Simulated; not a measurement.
# Nb2Si4, PBE: a self-consistent calculation at fixed positions

Program: an electronic-structure code (development build), plane waves with its own PAW datasets. The cell is a known structure type with other elements put in, then strained and with its atoms displaced. It was generated, and needn't be a real material.

## Input

Lengths are in Å, energies in eV and positions fractional. Keys for the starting density, mixing and convergence are left out.

```yaml
crystal:
  lattice:
    - [0.002743, 3.713651, 3.699143]
    - [3.697207, 0.001202, 3.700684]
    - [3.702828, 3.720812, -0.004419]
  atoms:
    - { symbol: Nb, position: [0.9634, 0.056045, 0.018572] }
    - { symbol: Nb, position: [0.251007, 0.262087, 0.220833] }
    - { symbol: Si, position: [0.600601, 0.635082, 0.630535] }
    - { symbol: Si, position: [0.121326, 0.63786, 0.608038] }
    - { symbol: Si, position: [0.65365, 0.617161, 0.092154] }
    - { symbol: Si, position: [0.584663, 0.158346, 0.651898] }
kpoints:
  mp_grid: { grid: [4, 4, 4], shift: [0.0, 0.5, 0.5] }
magnetization:
  spin_polarized: false
scf:
  occupations: { method: fermi_dirac }
  lower_state_search: "off"
hamiltonian:
  pseudopotentials: { kind: paw }
  xc: pbe
basis:
  ecutwfc: 420
```

## Result

- Free energy: -11646.2701 eV per cell, -1941.0450 eV per atom (its zero depends on the PAW datasets)
- Energy extrapolated to zero smearing: -11646.1724 eV per cell
- Valence electrons: 42
- k-points at the start of the run: 32
- Spin: not polarised

Electrons near each atom are the smooth valence density's integral over a sphere (radii in Å: Nb 1.40, Si 1.40). The spheres may overlap, only waves up to 11 Å⁻¹ are summed, and the values aren't ionic charges.

| Atom | Electrons |
|---|---|
| Nb 1 | 11.17 |
| Nb 2 | 11.15 |
| Si 3 | 3.41 |
| Si 4 | 3.43 |
| Si 5 | 3.45 |
| Si 6 | 3.44 |

Long-wave Fourier components of the smooth valence density, as its integral over the cell times exp(-iG·r), in electrons:

| h k l | d, Å | Re | Im |
|---|---|---|---|
| 0 0 1 | 4.286 | 8.29 | -6.65 |
| 1 1 1 | 4.279 | 4.89 | 4.02 |
| 0 1 0 | 4.277 | 4.70 | -9.52 |
| 1 0 0 | 4.275 | 5.65 | -4.46 |
| 1 0 1 | 3.717 | 0.17 | -0.53 |
| 1 1 0 | 3.702 | -0.07 | -0.32 |
| 0 1 1 | 3.699 | -0.79 | -4.88 |
| 0 1 -1 | 2.625 | 11.1 | -2.85 |
| 1 1 2 | 2.625 | 10.8 | -0.72 |
| 2 1 1 | 2.621 | 11.3 | 0.30 |
| 1 -1 0 | 2.619 | 10.4 | 3.14 |
| 1 0 -1 | 2.618 | 10.9 | 1.61 |
| 1 2 1 | 2.615 | 10.4 | -2.74 |
| 1 0 2 | 2.242 | 3.20 | 4.52 |

This state isn't known to be the ground state.
